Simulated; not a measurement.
# Nd2Cl2O4H4, r2SCAN +U: a self-consistent calculation at fixed positions

Program: an electronic-structure code (development build), plane waves with its own PAW datasets. The cell is a known structure type with other elements put in, at an estimated volume. It was generated, and needn't be a real material.

## Input

Lengths are in Å, energies in eV and positions fractional. Keys for the starting density, mixing and convergence are left out.

```yaml
crystal:
  lattice:
    - [6.372183, 0.0, 0.0]
    - [0.0, 3.639566, 0.0]
    - [-1.792253, 0.0, 6.509846]
  atoms:
    - { symbol: Nd, position: [0.28036, 0.25, 0.10779] }
    - { symbol: Nd, position: [0.71964, 0.75, 0.89221] }
    - { symbol: Cl, position: [0.2279, 0.75, 0.4242] }
    - { symbol: Cl, position: [0.7721, 0.25, 0.5758] }
    - { symbol: O, position: [0.1049, 0.75, 0.9072] }
    - { symbol: O, position: [0.8951, 0.25, 0.0928] }
    - { symbol: H, position: [0.13, 0.75, 0.7655] }
    - { symbol: H, position: [0.87, 0.25, 0.2345] }
    - { symbol: O, position: [0.5411, 0.75, 0.1587] }
    - { symbol: O, position: [0.4589, 0.25, 0.8413] }
    - { symbol: H, position: [0.6459, 0.75, 0.3005] }
    - { symbol: H, position: [0.3541, 0.25, 0.6995] }
kpoints:
  mp_grid: { grid: [3, 5, 3], shift: [0.0, 0.0, 0.0] }
magnetization:
  spin_polarized: false
scf:
  occupations: { method: methfessel_paxton, width: 0.0319 }
hamiltonian:
  pseudopotentials: { kind: paw }
  xc: r2scan
  hubbard:
    projectors: all-electron-ortho-atomic
    sites: [{ species: Nd, l: f, u: 6.18, j: 0.99 }]
basis:
  ecutwfc: 500
```

## Result

- Free energy: -19200.8699 eV per cell, -1600.0725 eV per atom (its zero depends on the PAW datasets)
- Energy extrapolated to zero smearing: -19200.8707 eV per cell
- Valence electrons: 70
- k-points at the start of the run: 23 (the crystal's symmetry wasn't imposed)
- Spin: not polarised

Electrons near each atom are the smooth valence density's integral over a sphere (radii in Å: Nd 1.40, Cl 1.28, O 0.95, H 0.66). The spheres may overlap, only waves up to 11 Å⁻¹ are summed, and the values aren't ionic charges.

| Atom | Electrons |
|---|---|
| Nd 1 | 11.48 |
| Nd 2 | 11.48 |
| Cl 3 | 6.27 |
| Cl 4 | 6.27 |
| O 5 | 5.90 |
| O 6 | 5.90 |
| H 7 | 0.94 |
| H 8 | 0.94 |
| O 9 | 5.89 |
| O 10 | 5.89 |
| H 11 | 0.94 |
| H 12 | 0.94 |

Eigenvalues of the Hubbard occupation matrices (for one spin):

- Nd 1 4f: 0.01 0.01 0.01 0.02 0.02 0.53 0.99
- Nd 2 4f: 0.01 0.01 0.01 0.02 0.02 0.53 0.99

Long-wave Fourier components of the smooth valence density, as its integral over the cell times exp(-iG·r), in electrons:

| h k l | d, Å | Re | Im |
|---|---|---|---|
| 0 0 1 | 6.510 | 22.3 | 0.00 |
| 1 0 0 | 6.144 | -4.46 | 0.00 |
| 1 0 -1 | 5.212 | 6.98 | 0.00 |
| 1 0 1 | 3.973 | -9.53 | 0.00 |
| 1 0 -2 | 3.256 | 6.62 | 0.00 |
| 0 0 2 | 3.255 | 5.61 | 0.00 |
| 0 1 1 | 3.177 | -2.50 | 0.00 |
| 0 1 -1 | 3.177 | 2.49 | 0.00 |
| 1 1 0 | 3.131 | -2.72 | 0.00 |
| 1 -1 0 | 3.131 | 2.73 | 0.00 |
| 2 0 -1 | 3.115 | -0.52 | 0.00 |
| 2 0 0 | 3.072 | -9.44 | 0.00 |
| 1 1 -1 | 2.984 | -1.78 | 0.00 |
| 1 -1 -1 | 2.984 | 1.77 | 0.00 |

This state isn't known to be the ground state.
